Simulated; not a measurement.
# Pb3Sb5I4O8, r2SCAN: a self-consistent calculation at fixed positions

Program: an electronic-structure code (development build), plane waves with its own PAW datasets. The cell is a crystal's, with a point defect. It was generated, and needn't be a real material.

## Input

Lengths are in Å, energies in eV and positions fractional. Keys for the starting density, mixing and convergence are left out.

```yaml
crystal:
  lattice:
    - [-5.797752, -0.044744, -0.036675]
    - [-0.08866, -11.690248, -0.129905]
    - [2.939367, 0.094751, 6.374979]
  atoms:
    - { symbol: Pb, position: [0.365745, 0.371571, 0.760201] }
    - { symbol: Pb, position: [0.373395, 0.875083, 0.76548] }
    - { symbol: Pb, position: [0.610601, 0.126602, 0.241636] }
    - { symbol: Sb, position: [0.615271, 0.624718, 0.223841] }
    - { symbol: Sb, position: [0.092056, 0.376163, 0.195927] }
    - { symbol: Sb, position: [0.103856, 0.879968, 0.188285] }
    - { symbol: Sb, position: [0.932388, 0.117716, 0.813575] }
    - { symbol: Sb, position: [0.907816, 0.62239, 0.819465] }
    - { symbol: I, position: [0.754934, 0.372681, 0.513378] }
    - { symbol: I, position: [0.748242, 0.873903, 0.508482] }
    - { symbol: I, position: [0.240269, 0.118357, 0.493262] }
    - { symbol: I, position: [0.246069, 0.619464, 0.493148] }
    - { symbol: O, position: [0.751921, 0.009451, 0.00804] }
    - { symbol: O, position: [0.745749, 0.500254, 0.987311] }
    - { symbol: O, position: [0.244399, 0.249819, 0.985427] }
    - { symbol: O, position: [0.250423, 0.744419, 0.989729] }
    - { symbol: O, position: [0.24484, 0.991498, 0.991997] }
    - { symbol: O, position: [0.255772, 0.496538, 0.015361] }
    - { symbol: O, position: [0.747094, 0.244611, 0.997137] }
    - { symbol: O, position: [0.746524, 0.747116, 0.995913] }
kpoints:
  mp_grid: { grid: [4, 2, 3], shift: [0.0, 0.0, 0.5] }
magnetization:
  spin_polarized: false
scf:
  occupations: { method: fermi_dirac, width: 0.1346 }
  lower_state_search: "off"
hamiltonian:
  pseudopotentials: { kind: paw }
  xc: r2scan
basis:
  ecutwfc: 500
```

## Result

- Free energy: -102914.5476 eV per cell, -5145.7274 eV per atom (its zero depends on the PAW datasets)
- Energy extrapolated to zero smearing: -102914.4498 eV per cell
- Valence electrons: 233
- k-points at the start of the run: 14
- Spin: not polarised

Electrons near each atom are the smooth valence density's integral over a sphere (radii in Å: Pb 1.40, Sb 1.40, I 1.40, O 0.95). The spheres may overlap, only waves up to 11 Å⁻¹ are summed, and the values aren't ionic charges.

| Atom | Electrons |
|---|---|
| Pb 1 | 11.81 |
| Pb 2 | 11.83 |
| Pb 3 | 11.80 |
| Sb 4 | 12.63 |
| Sb 5 | 12.66 |
| Sb 6 | 12.68 |
| Sb 7 | 12.74 |
| Sb 8 | 12.74 |
| I 9 | 15.14 |
| I 10 | 15.14 |
| I 11 | 15.15 |
| I 12 | 15.12 |
| O 13 | 5.52 |
| O 14 | 5.53 |
| O 15 | 5.55 |
| O 16 | 5.53 |
| O 17 | 5.59 |
| O 18 | 5.53 |
| O 19 | 5.50 |
| O 20 | 5.52 |

Long-wave Fourier components of the smooth valence density, as its integral over the cell times exp(-iG·r), in electrons:

| h k l | d, Å | Re | Im |
|---|---|---|---|
| 0 1 0 | 11.687 | -0.05 | 0.27 |
| 0 0 1 | 6.355 | 10.1 | 0.36 |
| 0 2 0 | 5.843 | 3.35 | -1.81 |
| 0 1 -1 | 5.636 | -1.40 | 0.74 |
| 0 1 1 | 5.531 | 0.00 | 2.74 |
| 1 0 -1 | 5.299 | 6.35 | -2.98 |
| 1 0 0 | 5.250 | 9.62 | -3.19 |
| 1 1 -1 | 4.869 | -0.01 | -1.02 |
| 1 1 0 | 4.797 | 0.18 | -4.28 |
| 1 -1 -1 | 4.785 | 0.18 | -2.69 |
| 1 -1 0 | 4.781 | 2.45 | 0.45 |
| 0 2 -1 | 4.350 | 1.93 | -1.59 |
| 0 2 1 | 4.254 | -3.29 | -3.66 |
| 1 2 -1 | 3.971 | 4.07 | 4.01 |

This state isn't known to be the ground state.
